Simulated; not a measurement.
# Gd4Sn2S10, PBE: a self-consistent calculation at fixed positions

Program: an electronic-structure code (development build), plane waves with its own PAW datasets. The cell is disordered. It was generated, and needn't be a real material.

## Input

Lengths are in Å, energies in eV and positions fractional. Keys for the starting density, mixing and convergence are left out.

```yaml
crystal:
  lattice:
    - [6.589643, 0.501413, 0.850463]
    - [-1.609452, 8.020484, 1.211743]
    - [0.018897, -0.935721, 6.25323]
  atoms:
    - { symbol: Gd, position: [0.726639, 0.540563, 0.274161] }
    - { symbol: Gd, position: [0.243339, 0.390586, 0.973088] }
    - { symbol: Gd, position: [0.967796, 0.669973, 0.728436] }
    - { symbol: Gd, position: [0.168632, 0.820084, 0.196432] }
    - { symbol: Sn, position: [0.487096, 0.079206, 0.861764] }
    - { symbol: Sn, position: [0.437572, 0.755849, 0.566105] }
    - { symbol: S, position: [0.469706, 0.300253, 0.564843] }
    - { symbol: S, position: [0.77553, 0.203752, 0.400477] }
    - { symbol: S, position: [0.921977, 0.061408, 0.662601] }
    - { symbol: S, position: [0.467071, 0.097665, 0.275042] }
    - { symbol: S, position: [0.250731, 0.49384, 0.422215] }
    - { symbol: S, position: [0.523671, 0.694651, 0.94619] }
    - { symbol: S, position: [0.766489, 0.915109, 0.376555] }
    - { symbol: S, position: [0.770227, 0.916872, 0.998021] }
    - { symbol: S, position: [0.123864, 0.1589, 0.335983] }
    - { symbol: S, position: [0.835734, 0.206288, 0.986211] }
kpoints:
  mp_grid: { grid: [3, 3, 3], shift: [0.0, 0.5, 0.0] }
magnetization:
  spin_polarized: false
scf:
  occupations: { method: fermi_dirac }
  lower_state_search: "off"
hamiltonian:
  pseudopotentials: { kind: paw }
  xc: pbe
basis:
  ecutwfc: 420
```

## Result

- Free energy: -58371.6222 eV per cell, -3648.2264 eV per atom (its zero depends on the PAW datasets)
- Energy extrapolated to zero smearing: -58369.8796 eV per cell
- Valence electrons: 160
- k-points at the start of the run: 14
- Spin: not polarised

Electrons near each atom are the smooth valence density's integral over a sphere (radii in Å: Gd 1.40, Sn 1.40, S 1.32). The spheres may overlap, only waves up to 11 Å⁻¹ are summed, and the values aren't ionic charges.

| Atom | Electrons |
|---|---|
| Gd 1 | 15.84 |
| Gd 2 | 15.82 |
| Gd 3 | 15.84 |
| Gd 4 | 15.86 |
| Sn 5 | 12.26 |
| Sn 6 | 12.32 |
| S 7 | 5.37 |
| S 8 | 5.48 |
| S 9 | 5.34 |
| S 10 | 5.40 |
| S 11 | 5.29 |
| S 12 | 5.38 |
| S 13 | 5.41 |
| S 14 | 5.42 |
| S 15 | 5.36 |
| S 16 | 5.33 |

Long-wave Fourier components of the smooth valence density, as its integral over the cell times exp(-iG·r), in electrons:

| h k l | d, Å | Re | Im |
|---|---|---|---|
| 0 1 0 | 8.227 | -2.13 | 14.9 |
| 1 0 0 | 6.582 | -4.39 | -4.62 |
| 0 0 1 | 6.278 | 4.82 | -7.50 |
| 1 -1 0 | 5.415 | -5.46 | -5.09 |
| 0 1 1 | 5.022 | 1.03 | -7.08 |
| 0 1 -1 | 4.960 | 1.33 | -12.1 |
| 1 1 0 | 4.902 | -6.50 | 12.1 |
| 1 0 1 | 4.839 | 4.51 | -11.9 |
| 1 0 -1 | 4.295 | 0.38 | -7.43 |
| 1 -1 1 | 4.294 | -9.47 | -3.65 |
| 0 2 0 | 4.113 | -8.57 | -9.44 |
| 1 1 1 | 4.058 | -32.8 | -6.59 |
| 1 -1 -1 | 3.931 | 11.4 | 7.37 |
| 1 1 -1 | 3.696 | 7.64 | 30.3 |

This state isn't known to be the ground state.
